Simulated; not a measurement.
# Os4Ga4Rb4, PBE: a self-consistent calculation at fixed positions

Program: an electronic-structure code (development build), plane waves with its own PAW datasets. The cell is disordered. It was generated, and needn't be a real material.

## Input

Lengths are in Å, energies in eV and positions fractional. Keys for the starting density, mixing and convergence are left out.

```yaml
crystal:
  lattice:
    - [7.372738, 0.064212, -1.45184]
    - [-0.276097, 5.853493, -0.010989]
    - [-0.995449, -2.279426, 7.902164]
  atoms:
    - { symbol: Os, position: [0.942472, 0.574153, 0.399795] }
    - { symbol: Os, position: [0.022442, 0.32947, 0.651064] }
    - { symbol: Os, position: [0.043974, 0.998833, 0.339006] }
    - { symbol: Os, position: [0.362833, 0.366694, 0.592058] }
    - { symbol: Ga, position: [0.092661, 0.974145, 0.789374] }
    - { symbol: Ga, position: [0.274338, 0.835756, 0.580406] }
    - { symbol: Ga, position: [0.146386, 0.676477, 0.960093] }
    - { symbol: Ga, position: [0.675112, 0.409347, 0.512027] }
    - { symbol: Rb, position: [0.824622, 0.324799, 0.944339] }
    - { symbol: Rb, position: [0.311019, 0.266656, 0.179183] }
    - { symbol: Rb, position: [0.5369, 0.811557, 0.942606] }
    - { symbol: Rb, position: [0.580706, 0.864225, 0.405499] }
kpoints:
  mp_grid: { grid: [3, 3, 3], shift: [0.0, 0.0, 0.0] }
magnetization:
  spin_polarized: false
scf:
  occupations: { method: fermi_dirac }
  lower_state_search: "off"
hamiltonian:
  pseudopotentials: { kind: paw }
  xc: pbe
basis:
  ecutwfc: 420
```

## Result

- Free energy: -73727.5496 eV per cell, -6143.9625 eV per atom (its zero depends on the PAW datasets)
- Energy extrapolated to zero smearing: -73727.3256 eV per cell
- Valence electrons: 152
- k-points at the start of the run: 14
- Spin: not polarised

Electrons near each atom are the smooth valence density's integral over a sphere (radii in Å: Os 1.40, Ga 1.40, Rb 1.40). The spheres may overlap, only waves up to 11 Å⁻¹ are summed, and the values aren't ionic charges.

| Atom | Electrons |
|---|---|
| Os 1 | 14.49 |
| Os 2 | 14.63 |
| Os 3 | 14.41 |
| Os 4 | 14.47 |
| Ga 5 | 12.00 |
| Ga 6 | 12.03 |
| Ga 7 | 11.93 |
| Ga 8 | 12.01 |
| Rb 9 | 7.53 |
| Rb 10 | 7.55 |
| Rb 11 | 7.53 |
| Rb 12 | 7.54 |

Long-wave Fourier components of the smooth valence density, as its integral over the cell times exp(-iG·r), in electrons:

| h k l | d, Å | Re | Im |
|---|---|---|---|
| 0 0 1 | 7.536 | -36.9 | 14.5 |
| 1 0 0 | 7.096 | 28.9 | -24.0 |
| 1 0 -1 | 6.295 | -14.8 | -2.90 |
| 0 1 0 | 5.592 | -8.43 | -1.32 |
| 0 1 -1 | 5.307 | 4.85 | 15.7 |
| 1 -1 0 | 4.701 | -4.73 | -14.8 |
| 1 0 1 | 4.486 | 12.5 | 0.13 |
| 1 1 -1 | 4.485 | -7.64 | -4.24 |
| 1 1 0 | 4.137 | 12.3 | -15.0 |
| 1 -1 1 | 4.048 | -15.3 | 4.09 |
| 0 1 1 | 3.963 | 15.6 | 6.92 |
| 1 -1 -1 | 3.932 | -1.31 | 20.0 |
| 1 0 -2 | 3.898 | 3.03 | -10.3 |
| 0 0 2 | 3.768 | 21.4 | 7.22 |

This state isn't known to be the ground state.
